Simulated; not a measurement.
# Yb2Au4, PBE +U: a self-consistent calculation at fixed positions

Program: an electronic-structure code (development build), plane waves with its own PAW datasets. The cell matches entry 1510478 of the Crystallography Open Database, at 0.994 times its volume per atom.

## Input

Lengths are in Å, energies in eV and positions fractional. Keys for the starting density, mixing and convergence are left out.

```yaml
crystal:
  lattice:
    - [0.0, 3.62205907, 0.0]
    - [1.81102953, -1.81102953, 4.43577509]
    - [-3.62205907, 0.0, 8.87155019]
  atoms:
    - { symbol: Yb, position: [0.0, 0.0, 0.0] }
    - { symbol: Yb, position: [0.5, 0.0, 0.5] }
    - { symbol: Au, position: [0.1625, 0.325, 0.1625] }
    - { symbol: Au, position: [0.6625, 0.325, 0.6625] }
    - { symbol: Au, position: [0.3375, 0.675, 0.3375] }
    - { symbol: Au, position: [0.8375, 0.675, 0.8375] }
kpoints:
  mp_grid: { grid: [6, 5, 3], shift: [0.5, 0.5, 0.5] }
magnetization:
  spin_polarized: true
scf:
  occupations: { method: fermi_dirac, width: 0.0141 }
hamiltonian:
  pseudopotentials: { kind: paw }
  xc: pbe
  hubbard: { projectors: atomic, sites: [{ species: Yb, l: f, u_eff: 6.38 }] }
basis:
  ecutwfc: 420
```

## Result

- Free energy: -80190.1140 eV per cell, -13365.0190 eV per atom (its zero depends on the PAW datasets)
- Energy extrapolated to zero smearing: -80190.1130 eV per cell
- Valence electrons: 124
- k-points at the start of the run: 45 (the crystal's symmetry wasn't imposed)
- Spin: collinear, with every site's spin moment under 0.01 μB

Electrons near each atom are the smooth valence density's integral over a sphere (radii in Å: Yb 1.40, Au 1.40). The spheres may overlap, only waves up to 11 Å⁻¹ are summed, and the values aren't ionic charges.

| Atom | Electrons |
|---|---|
| Yb 1 | 22.31 |
| Yb 2 | 22.31 |
| Au 3 | 17.95 |
| Au 4 | 17.95 |
| Au 5 | 17.95 |
| Au 6 | 17.95 |

Long-wave Fourier components of the smooth valence density, as its integral over the cell times exp(-iG·r), in electrons:

| h k l | d, Å | Re | Im |
|---|---|---|---|
| 0 1 2 | 4.436 | 4.13 | 0.00 |
| 1 0 1 | 3.353 | 11.8 | 0.00 |
| 1 -1 -1 | 3.353 | 11.8 | 0.00 |
| 0 0 2 | 3.353 | 11.8 | 0.00 |
| 0 1 0 | 3.353 | 11.8 | 0.00 |
| 1 0 -1 | 2.561 | 69.8 | 0.00 |
| 1 -1 1 | 2.561 | 69.8 | 0.00 |
| 0 1 4 | 2.291 | 61.5 | 0.00 |
| 1 1 3 | 2.291 | 61.5 | 0.00 |
| 1 -2 -3 | 2.291 | 61.5 | 0.00 |
| 0 2 2 | 2.291 | 61.5 | 0.00 |
| 1 -1 -3 | 2.218 | 7.16 | 0.00 |
| 1 0 3 | 2.218 | 7.16 | 0.00 |
| 1 1 1 | 2.218 | 7.16 | 0.00 |

This state isn't known to be the ground state.
